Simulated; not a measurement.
# ThNi5, r2SCAN: a self-consistent calculation at fixed positions

Program: an electronic-structure code (development build), plane waves with its own PAW datasets. The cell is strained, with displaced atoms. It was generated, and needn't be a real material.

## Input

Lengths are in Å, energies in eV and positions fractional. Keys for the starting density, mixing and convergence are left out.

```yaml
crystal:
  lattice:
    - [2.527978, 4.301521, 0.018812]
    - [-2.566299, 4.323646, 0.06318]
    - [-0.035975, 0.038384, 4.083645]
  atoms:
    - { symbol: Th, position: [0.05223, 0.978144, 0.9519] }
    - { symbol: Ni, position: [0.524354, 0.462787, 0.543398] }
    - { symbol: Ni, position: [0.516296, 0.009201, 0.532345] }
    - { symbol: Ni, position: [0.977901, 0.532563, 0.500864] }
    - { symbol: Ni, position: [0.345914, 0.292888, 0.002335] }
    - { symbol: Ni, position: [0.673036, 0.657145, 0.972608] }
kpoints:
  mp_grid: { grid: [4, 4, 5], shift: [0.0, 0.0, 0.5] }
magnetization:
  spin_polarized: false
scf:
  occupations: { method: fermi_dirac, width: 0.0112 }
  lower_state_search: "off"
hamiltonian:
  pseudopotentials: { kind: paw }
  xc: r2scan
basis:
  ecutwfc: 500
```

## Result

- Free energy: -42472.0485 eV per cell, -7078.6747 eV per atom (its zero depends on the PAW datasets)
- Energy extrapolated to zero smearing: -42472.0451 eV per cell
- Valence electrons: 102
- k-points at the start of the run: 42
- Spin: not polarised

Electrons near each atom are the smooth valence density's integral over a sphere (radii in Å: Th 1.40, Ni 1.38). The spheres may overlap, only waves up to 11 Å⁻¹ are summed, and the values aren't ionic charges.

| Atom | Electrons |
|---|---|
| Th 1 | 8.58 |
| Ni 2 | 17.82 |
| Ni 3 | 17.90 |
| Ni 4 | 17.78 |
| Ni 5 | 17.87 |
| Ni 6 | 17.88 |

Long-wave Fourier components of the smooth valence density, as the integral over the cell of the density times exp(-iG·r), in electrons:

| h k l | d, Å | Re | Im |
|---|---|---|---|
| 0 1 0 | 4.402 | -21.1 | -2.45 |
| 1 0 0 | 4.369 | -25.4 | 4.92 |
| 1 1 0 | 4.312 | -26.5 | 1.77 |
| 0 0 1 | 4.083 | -8.70 | 11.7 |
| 0 1 1 | 3.031 | 4.16 | -1.38 |
| 1 1 1 | 2.993 | 3.66 | -5.14 |
| 1 0 -1 | 2.991 | 4.91 | 0.42 |
| 1 0 1 | 2.975 | -0.56 | -12.0 |
| 0 1 -1 | 2.957 | 6.57 | 0.62 |
| 1 1 -1 | 2.937 | 0.19 | -6.99 |
| 1 -1 0 | 2.547 | 13.7 | -14.8 |
| 1 2 0 | 2.513 | 14.0 | 1.56 |
| 2 1 0 | 2.494 | 13.8 | -3.40 |
| 0 2 0 | 2.201 | 18.9 | -4.89 |

This state isn't known to be the ground state. Spin polarisation was switched off, and a magnetic state may lie much lower.
